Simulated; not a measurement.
# Co4Se8, r2SCAN: a self-consistent calculation at fixed positions

Program: an electronic-structure code (development build), plane waves with its own PAW datasets. The cell is a known structure type with other elements put in, at an estimated volume. It was generated, and needn't be a real material.

## Input

Lengths are in Å, energies in eV and positions fractional. Keys for the starting density, mixing and convergence are left out.

```yaml
crystal:
  lattice:
    - [5.898187, 0.0, 0.0]
    - [0.0, 5.898187, 0.0]
    - [0.0, 0.0, 5.898187]
  atoms:
    - { symbol: Co, position: [0.0, 0.0, 0.0] }
    - { symbol: Co, position: [0.5, 0.0, 0.5] }
    - { symbol: Co, position: [0.5, 0.5, 0.0] }
    - { symbol: Co, position: [0.0, 0.5, 0.5] }
    - { symbol: Se, position: [0.384, 0.384, 0.384] }
    - { symbol: Se, position: [0.116, 0.616, 0.884] }
    - { symbol: Se, position: [0.884, 0.116, 0.616] }
    - { symbol: Se, position: [0.616, 0.884, 0.116] }
    - { symbol: Se, position: [0.616, 0.616, 0.616] }
    - { symbol: Se, position: [0.884, 0.384, 0.116] }
    - { symbol: Se, position: [0.116, 0.884, 0.384] }
    - { symbol: Se, position: [0.384, 0.116, 0.884] }
kpoints:
  mp_grid: { grid: [3, 3, 3], shift: [0.0, 0.0, 0.0] }
magnetization:
  spin_polarized: false
scf:
  occupations: { method: fermi_dirac }
  lower_state_search: "off"
hamiltonian:
  pseudopotentials: { kind: paw }
  xc: r2scan
basis:
  ecutwfc: 500
```

## Result

- Free energy: -64353.8900 eV per cell, -5362.8242 eV per atom (its zero depends on the PAW datasets)
- Energy extrapolated to zero smearing: -64353.7241 eV per cell
- Valence electrons: 196
- k-points at the start of the run: 4
- Spin: not polarised

Electrons near each atom are the smooth valence density's integral over a sphere (radii in Å: Co 1.39, Se 1.40). The spheres may overlap, only waves up to 11 Å⁻¹ are summed, and the values aren't ionic charges.

| Atom | Electrons |
|---|---|
| Co 1 | 16.75 |
| Co 2 | 16.75 |
| Co 3 | 16.75 |
| Co 4 | 16.75 |
| Se 5 | 15.10 |
| Se 6 | 15.10 |
| Se 7 | 15.10 |
| Se 8 | 15.10 |
| Se 9 | 15.10 |
| Se 10 | 15.10 |
| Se 11 | 15.10 |
| Se 12 | 15.10 |

Long-wave Fourier components of the smooth valence density, as its integral over the cell times exp(-iG·r), in electrons:

| h k l | d, Å | Re | Im |
|---|---|---|---|
| 1 1 1 | 3.405 | 14.9 | 0.00 |
| 1 1 -1 | 3.405 | 14.9 | 0.00 |
| 1 -1 1 | 3.405 | 14.9 | 0.00 |
| 1 -1 -1 | 3.405 | 14.9 | 0.00 |
| 0 0 2 | 2.949 | 59.7 | 0.00 |
| 0 2 0 | 2.949 | 59.7 | 0.00 |
| 2 0 0 | 2.949 | 59.7 | 0.00 |
| 0 2 1 | 2.638 | 52.5 | 0.00 |
| 0 2 -1 | 2.638 | -52.5 | 0.00 |
| 1 0 2 | 2.638 | 52.5 | 0.00 |
| 1 0 -2 | 2.638 | -52.5 | 0.00 |
| 2 1 0 | 2.638 | 52.5 | 0.00 |
| 2 -1 0 | 2.638 | -52.5 | 0.00 |
| 1 1 2 | 2.408 | -36.5 | 0.00 |

This state isn't known to be the ground state.
